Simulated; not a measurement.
# Rb3Br6Sc, PBE with spin-orbit coupling: a self-consistent calculation at fixed positions

Program: an electronic-structure code (development build), plane waves with its own PAW datasets. The cell is a known structure type with other elements put in, at an estimated volume. It was generated, and needn't be a real material.

## Input

Lengths are in Å, energies in eV and positions fractional. Keys for the starting density, mixing and convergence are left out.

```yaml
crystal:
  lattice:
    - [0.0, 5.498558, 5.498558]
    - [5.498558, 0.0, 5.498558]
    - [5.498558, 5.498558, 0.0]
  atoms:
    - { symbol: Rb, position: [0.25, 0.25, 0.25] }
    - { symbol: Rb, position: [0.75, 0.75, 0.75] }
    - { symbol: Rb, position: [0.5, 0.5, 0.5] }
    - { symbol: Br, position: [0.2299, 0.7701, 0.7701] }
    - { symbol: Br, position: [0.7701, 0.2299, 0.7701] }
    - { symbol: Br, position: [0.7701, 0.2299, 0.2299] }
    - { symbol: Br, position: [0.2299, 0.7701, 0.2299] }
    - { symbol: Br, position: [0.7701, 0.7701, 0.2299] }
    - { symbol: Br, position: [0.2299, 0.2299, 0.7701] }
    - { symbol: Sc, position: [0.0, 0.0, 0.0] }
kpoints:
  mp_grid: { grid: [3, 3, 3], shift: [0.0, 0.0, 0.0] }
magnetization:
  noncollinear: true
  spin_orbit: true
scf:
  occupations: { method: methfessel_paxton, width: 0.0563 }
hamiltonian:
  pseudopotentials: { kind: paw_fr }
  xc: pbe
basis:
  ecutwfc: 420
```

## Result

- Free energy: -28657.0614 eV per cell, -2865.7061 eV per atom (its zero depends on the PAW datasets)
- Energy extrapolated to zero smearing: -28657.0614 eV per cell
- Valence electrons: 80
- k-points at the start of the run: 4
- Spin: spinor wavefunctions, with every site's spin moment under 0.01 μB

Electrons near each atom are the smooth valence density's integral over a sphere (radii in Å: Rb 1.40, Br 1.40, Sc 1.40). The spheres may overlap, only waves up to 11 Å⁻¹ are summed, and the values aren't ionic charges.

| Atom | Electrons |
|---|---|
| Rb 1 | 7.42 |
| Rb 2 | 7.42 |
| Rb 3 | 7.59 |
| Br 4 | 6.18 |
| Br 5 | 6.18 |
| Br 6 | 6.18 |
| Br 7 | 6.18 |
| Br 8 | 6.18 |
| Br 9 | 6.18 |
| Sc 10 | 9.80 |

Long-wave Fourier components of the smooth valence density, as its integral over the cell times exp(-iG·r), in electrons:

| h k l | d, Å | Re | Im |
|---|---|---|---|
| 0 0 1 | 6.349 | 6.45 | 0.00 |
| 0 1 0 | 6.349 | 6.45 | 0.00 |
| 1 0 0 | 6.349 | 6.45 | 0.00 |
| 1 1 1 | 6.349 | 6.45 | 0.00 |
| 0 1 1 | 5.499 | 13.5 | 0.00 |
| 1 0 1 | 5.499 | 13.5 | 0.00 |
| 1 1 0 | 5.499 | 13.5 | 0.00 |
| 0 1 -1 | 3.888 | 15.9 | 0.00 |
| 1 0 -1 | 3.888 | 15.9 | 0.00 |
| 1 1 2 | 3.888 | 15.9 | 0.00 |
| 1 2 1 | 3.888 | 15.9 | 0.00 |
| 1 -1 0 | 3.888 | 15.9 | 0.00 |
| 2 1 1 | 3.888 | 15.9 | 0.00 |
| 0 1 2 | 3.316 | 1.23 | 0.00 |

This state isn't known to be the ground state.
